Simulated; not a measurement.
# Mn2Ge2O6, PBE: a self-consistent calculation at fixed positions

Program: an electronic-structure code (development build), plane waves with its own PAW datasets. The cell is a known structure type with other elements put in, then strained and with its atoms displaced. It was generated, and needn't be a real material.

## Input

Lengths are in Å, energies in eV and positions fractional. Keys for the starting density, mixing and convergence are left out.

```yaml
crystal:
  lattice:
    - [-0.005367, -2.762322, 4.266124]
    - [2.332645, -1.597415, -4.295745]
    - [3.005704, 1.596109, 4.287879]
  atoms:
    - { symbol: Mn, position: [0.620664, 0.358698, 0.114059] }
    - { symbol: Mn, position: [0.355217, 0.657134, 0.911833] }
    - { symbol: Ge, position: [0.829647, 0.146616, 0.472858] }
    - { symbol: Ge, position: [0.139158, 0.870546, 0.573911] }
    - { symbol: O, position: [0.042378, 0.564439, 0.755296] }
    - { symbol: O, position: [0.436761, 0.215119, 0.753384] }
    - { symbol: O, position: [0.782364, 0.969887, 0.749607] }
    - { symbol: O, position: [0.968153, 0.440928, 0.262862] }
    - { symbol: O, position: [0.551273, 0.757857, 0.249183] }
    - { symbol: O, position: [0.196666, 0.01784, 0.256012] }
kpoints:
  mp_grid: { grid: [5, 4, 4], shift: [0.5, 0.0, 0.0] }
magnetization:
  spin_polarized: false
scf:
  occupations: { method: fermi_dirac }
  lower_state_search: "off"
hamiltonian:
  pseudopotentials: { kind: paw }
  xc: pbe
basis:
  ecutwfc: 420
```

## Result

- Free energy: -19787.6103 eV per cell, -1978.7610 eV per atom (its zero depends on the PAW datasets)
- Energy extrapolated to zero smearing: -19787.4405 eV per cell
- Valence electrons: 94
- k-points at the start of the run: 42
- Spin: not polarised

Electrons near each atom are the smooth valence density's integral over a sphere (radii in Å: Mn 1.40, Ge 1.40, O 0.95). The spheres may overlap, only waves up to 11 Å⁻¹ are summed, and the values aren't ionic charges.

| Atom | Electrons |
|---|---|
| Mn 1 | 14.71 |
| Mn 2 | 14.86 |
| Ge 3 | 13.97 |
| Ge 4 | 14.09 |
| O 5 | 5.73 |
| O 6 | 5.77 |
| O 7 | 5.80 |
| O 8 | 5.68 |
| O 9 | 5.70 |
| O 10 | 5.73 |

Long-wave Fourier components of the smooth valence density, as its integral over the cell times exp(-iG·r), in electrons:

| h k l | d, Å | Re | Im |
|---|---|---|---|
| 0 0 1 | 4.506 | -1.75 | 1.48 |
| 1 -1 1 | 4.283 | -3.38 | -1.55 |
| 0 1 0 | 4.132 | 1.91 | 0.64 |
| 1 0 0 | 4.077 | -0.74 | -0.53 |
| 1 -1 0 | 3.684 | -13.6 | -1.24 |
| 0 1 -1 | 3.673 | -12.2 | -1.41 |
| 1 0 1 | 3.658 | -12.2 | -0.24 |
| 1 -1 2 | 2.733 | -30.1 | 1.77 |
| 0 1 1 | 2.658 | -29.1 | 6.22 |
| 1 0 -1 | 2.634 | -29.3 | -5.85 |
| 1 -2 1 | 2.569 | 23.9 | 3.28 |
| 2 -1 1 | 2.538 | 23.6 | 3.77 |
| 1 1 0 | 2.471 | 26.1 | 1.20 |
| 1 0 2 | 2.308 | 6.35 | 0.47 |

This state isn't known to be the ground state.
